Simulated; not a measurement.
# Sr2As4Os4, a composed functional: a self-consistent calculation at fixed positions

Program: an electronic-structure code (development build), plane waves with its own PAW datasets. The cell is a known structure type with other elements put in, then strained and with its atoms displaced. It was generated, and needn't be a real material.

## Input

Lengths are in Å, energies in eV and positions fractional. Keys for the starting density, mixing and convergence are left out.

```yaml
crystal:
  lattice:
    - [-0.001668, 5.178654, 3.346688]
    - [0.018099, -5.204332, 3.386754]
    - [6.041293, 0.001569, -3.352104]
  atoms:
    - { symbol: Sr, position: [0.994983, 0.998401, 0.988081] }
    - { symbol: Sr, position: [0.73447, 0.250575, 0.496501] }
    - { symbol: As, position: [0.333063, 0.70282, 0.008001] }
    - { symbol: As, position: [0.686899, 0.331421, 0.005177] }
    - { symbol: As, position: [0.431288, 0.548763, 0.502556] }
    - { symbol: As, position: [0.06585, 0.916113, 0.50299] }
    - { symbol: Os, position: [0.358396, 0.361587, 0.735337] }
    - { symbol: Os, position: [0.649912, 0.629206, 0.251524] }
    - { symbol: Os, position: [0.403108, 0.884733, 0.773153] }
    - { symbol: Os, position: [0.116079, 0.60677, 0.225208] }
kpoints:
  mp_grid: { grid: [4, 4, 3], shift: [0.0, 0.5, 0.0] }
magnetization:
  spin_polarized: false
scf:
  occupations: { method: fermi_dirac, width: 0.0199 }
  lower_state_search: "off"
hamiltonian:
  pseudopotentials: { kind: paw }
  xc: { exchange: { rpbe: 0.9, rpw86: 0.1 }, correlation: pbe }
basis:
  ecutwfc: 420
```

## Result

- Free energy: -72183.4738 eV per cell, -7218.3474 eV per atom (its zero depends on the PAW datasets)
- Energy extrapolated to zero smearing: -72183.4692 eV per cell
- Valence electrons: 144
- k-points at the start of the run: 24
- Spin: not polarised

Electrons near each atom are the smooth valence density's integral over a sphere (radii in Å: Sr 1.40, As 1.40, Os 1.40). The spheres may overlap, only waves up to 11 Å⁻¹ are summed, and the values aren't ionic charges.

| Atom | Electrons |
|---|---|
| Sr 1 | 8.02 |
| Sr 2 | 8.02 |
| As 3 | 14.80 |
| As 4 | 14.94 |
| As 5 | 14.60 |
| As 6 | 14.71 |
| Os 7 | 15.12 |
| Os 8 | 15.18 |
| Os 9 | 15.12 |
| Os 10 | 15.14 |

Long-wave Fourier components of the smooth valence density, as its integral over the cell times exp(-iG·r), in electrons:

| h k l | d, Å | Re | Im |
|---|---|---|---|
| 0 0 1 | 6.049 | 2.73 | -0.26 |
| 1 -1 0 | 5.191 | 0.42 | -2.21 |
| 0 1 0 | 5.146 | -21.8 | 20.5 |
| 0 1 -1 | 5.122 | -19.7 | -19.9 |
| 1 0 0 | 5.108 | -21.5 | -18.1 |
| 1 0 -1 | 5.100 | -22.3 | 22.3 |
| 1 -1 -1 | 3.947 | -21.0 | 0.37 |
| 1 -1 1 | 3.932 | -25.5 | 3.51 |
| 1 1 -1 | 3.367 | -0.15 | -6.28 |
| 0 1 1 | 3.296 | 12.8 | 16.5 |
| 1 0 1 | 3.282 | 11.8 | -11.9 |
| 0 1 -2 | 3.277 | 9.89 | -14.6 |
| 1 0 -2 | 3.275 | 10.9 | 10.6 |
| 0 0 2 | 3.025 | 13.9 | -3.20 |

This state isn't known to be the ground state.
